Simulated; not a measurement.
# Zr2S2O2, PBE: a self-consistent calculation at fixed positions

Program: an electronic-structure code (development build), plane waves with its own PAW datasets. The cell is a known structure type with other elements put in, then strained and with its atoms displaced. It was generated, and needn't be a real material.

## Input

Lengths are in Å, energies in eV and positions fractional. Keys for the starting density, mixing and convergence are left out.

```yaml
crystal:
  lattice:
    - [3.55687, 0.0456, 0.097354]
    - [0.0456, 3.709422, -0.033357]
    - [0.165949, -0.05686, 6.034021]
  atoms:
    - { symbol: Zr, position: [0.210222, 0.237385, 0.219008] }
    - { symbol: Zr, position: [0.738956, 0.753905, 0.792896] }
    - { symbol: S, position: [0.250529, 0.29814, 0.632895] }
    - { symbol: S, position: [0.76553, 0.751761, 0.355491] }
    - { symbol: O, position: [0.725429, 0.252929, 0.000726] }
    - { symbol: O, position: [0.213873, 0.743718, 0.999382] }
kpoints:
  mp_grid: { grid: [5, 5, 3], shift: [0.5, 0.5, 0.0] }
magnetization:
  spin_polarized: false
scf:
  occupations: { method: fermi_dirac, width: 0.0375 }
  lower_state_search: "off"
hamiltonian:
  pseudopotentials: { kind: paw }
  xc: pbe
basis:
  ecutwfc: 420
```

## Result

- Free energy: -11315.6630 eV per cell, -1885.9438 eV per atom (its zero depends on the PAW datasets)
- Energy extrapolated to zero smearing: -11315.6630 eV per cell
- Valence electrons: 48
- k-points at the start of the run: 38
- Spin: not polarised

Electrons near each atom are the smooth valence density's integral over a sphere (radii in Å: Zr 1.40, S 1.32, O 0.95). The spheres may overlap, only waves up to 11 Å⁻¹ are summed, and the values aren't ionic charges.

| Atom | Electrons |
|---|---|
| Zr 1 | 10.15 |
| Zr 2 | 10.12 |
| S 3 | 5.58 |
| S 4 | 5.59 |
| O 5 | 5.76 |
| O 6 | 5.76 |

Long-wave Fourier components of the smooth valence density, as the integral over the cell of the density times exp(-iG·r), in electrons:

| h k l | d, Å | Re | Im |
|---|---|---|---|
| 0 0 1 | 6.026 | 9.34 | -0.40 |
| 0 1 0 | 3.708 | -0.57 | 0.17 |
| 1 0 0 | 3.552 | 1.96 | 0.23 |
| 0 1 -1 | 3.186 | 8.24 | 1.57 |
| 1 0 1 | 3.137 | -7.03 | -1.44 |
| 0 1 1 | 3.131 | -7.24 | -0.51 |
| 0 0 2 | 3.013 | -2.33 | 0.71 |
| 1 0 -1 | 2.989 | 7.38 | 2.72 |
| 1 1 0 | 2.599 | -5.55 | 0.63 |
| 1 -1 0 | 2.533 | 5.25 | 0.22 |
| 1 1 1 | 2.410 | 6.19 | 0.71 |
| 1 -1 1 | 2.380 | -7.61 | -1.50 |
| 1 1 -1 | 2.364 | 8.79 | 0.76 |
| 1 0 2 | 2.363 | -7.28 | -0.35 |

This state isn't known to be the ground state.
